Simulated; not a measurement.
# Si2Y, PBE: a self-consistent calculation at fixed positions

Program: an electronic-structure code (development build), plane waves with its own PAW datasets. The cell is strained, with displaced atoms. It was generated, and needn't be a real material.

## Input

Lengths are in Å, energies in eV and positions fractional. Keys for the starting density, mixing and convergence are left out.

```yaml
crystal:
  lattice:
    - [3.777432, 0.005701, 0.027978]
    - [-1.883779, 3.267029, -0.028407]
    - [0.030086, -0.017902, 4.141574]
  atoms:
    - { symbol: Si, position: [0.356917, 0.697283, 0.482826] }
    - { symbol: Si, position: [0.67051, 0.351237, 0.509218] }
    - { symbol: "Y", position: [0.007823, 0.005011, 0.009012] }
kpoints:
  mp_grid: { grid: [6, 6, 4], shift: [0.5, 0.5, 0.0] }
magnetization:
  spin_polarized: false
scf:
  occupations: { method: fermi_dirac }
  lower_state_search: "off"
hamiltonian:
  pseudopotentials: { kind: paw }
  xc: pbe
basis:
  ecutwfc: 420
```

## Result

- Free energy: -5121.2948 eV per cell, -1707.0983 eV per atom (its zero depends on the PAW datasets)
- Energy extrapolated to zero smearing: -5121.2670 eV per cell
- Valence electrons: 19
- k-points at the start of the run: 72
- Spin: not polarised

Electrons near each atom are the smooth valence density's integral over a sphere (radii in Å: Si 1.40, Y 1.40). The spheres may overlap, only waves up to 11 Å⁻¹ are summed, and the values aren't ionic charges.

| Atom | Electrons |
|---|---|
| Si 1 | 4.07 |
| Si 2 | 4.06 |
| Y 3 | 9.06 |

Long-wave Fourier components of the smooth valence density, as its integral over the cell times exp(-iG·r), in electrons:

| h k l | d, Å | Re | Im |
|---|---|---|---|
| 0 0 1 | 4.141 | 2.98 | -0.52 |
| 1 0 0 | 3.275 | 4.24 | -0.15 |
| 0 1 0 | 3.270 | 4.52 | 0.02 |
| 1 -1 0 | 3.266 | 4.46 | -0.20 |
| 1 -1 1 | 2.586 | 5.06 | -0.26 |
| 1 0 1 | 2.579 | 4.93 | -0.50 |
| 0 1 -1 | 2.577 | 4.78 | 0.02 |
| 1 0 -1 | 2.558 | 5.06 | -0.06 |
| 0 1 1 | 2.555 | 4.89 | -0.46 |
| 1 -1 -1 | 2.544 | 4.70 | 0.19 |
| 0 0 2 | 2.071 | 3.17 | -0.31 |
| 1 1 0 | 1.891 | 2.35 | -0.17 |
| 2 -1 0 | 1.889 | 2.35 | -0.16 |
| 1 -2 0 | 1.885 | 2.34 | 0.00 |

This state isn't known to be the ground state.
